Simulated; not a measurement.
# InBiAg2, r2SCAN: a self-consistent calculation at fixed positions

Program: an electronic-structure code (development build), plane waves with its own PAW datasets. The cell is a known structure type with other elements put in, at an estimated volume, with no exact symmetry. It was generated, and needn't be a real material.

## Input

Lengths are in Å, energies in eV and positions fractional. Keys for the starting density, mixing and convergence are left out.

```yaml
crystal:
  lattice:
    - [0.05460705, 3.56129217, 3.50626331]
    - [3.58011715, 0.04665021, 3.51422117]
    - [3.62242414, 3.61155601, 0.00434322]
  atoms:
    - { symbol: In, position: [0.988952, 0.958265, 0.060388] }
    - { symbol: Bi, position: [0.381775, 0.567232, 0.55782] }
    - { symbol: Ag, position: [0.232595, 0.31912, 0.226255] }
    - { symbol: Ag, position: [0.712101, 0.762649, 0.809231] }
kpoints:
  mp_grid: { grid: [5, 5, 4], shift: [0.5, 0.0, 0.5] }
magnetization:
  spin_polarized: false
scf:
  occupations: { method: fermi_dirac }
  lower_state_search: "off"
hamiltonian:
  pseudopotentials: { kind: paw }
  xc: r2scan
basis:
  ecutwfc: 500
```

## Result

- Free energy: -33229.7242 eV per cell, -8307.4311 eV per atom (its zero depends on the PAW datasets)
- Energy extrapolated to zero smearing: -33229.7029 eV per cell
- Valence electrons: 66
- k-points at the start of the run: 50
- Spin: not polarised

Electrons near each atom are the smooth valence density's integral over a sphere (radii in Å: In 1.40, Bi 1.40, Ag 1.40). The spheres may overlap, only waves up to 11 Å⁻¹ are summed, and the values aren't ionic charges.

| Atom | Electrons |
|---|---|
| In 1 | 11.48 |
| Bi 2 | 12.91 |
| Ag 3 | 18.09 |
| Ag 4 | 18.05 |

Long-wave Fourier components of the smooth valence density, as its integral over the cell times exp(-iG·r), in electrons:

| h k l | d, Å | Re | Im |
|---|---|---|---|
| 1 1 1 | 4.137 | -1.48 | 0.10 |
| 0 0 1 | 4.130 | 6.84 | -0.68 |
| 0 1 0 | 4.066 | -5.45 | 7.98 |
| 1 0 0 | 4.054 | -0.12 | -6.60 |
| 0 1 1 | 3.573 | -11.0 | 2.49 |
| 1 0 1 | 3.562 | -10.7 | -0.89 |
| 1 1 0 | 3.508 | -10.2 | 7.98 |
| 1 1 2 | 2.558 | 32.2 | -11.6 |
| 1 2 1 | 2.508 | 31.1 | -10.9 |
| 0 1 -1 | 2.501 | 30.7 | 0.51 |
| 1 0 -1 | 2.499 | 28.2 | 14.1 |
| 2 1 1 | 2.498 | 32.7 | 3.68 |
| 1 -1 0 | 2.489 | 28.1 | 13.5 |
| 1 2 2 | 2.168 | 3.42 | 1.85 |

This state isn't known to be the ground state.
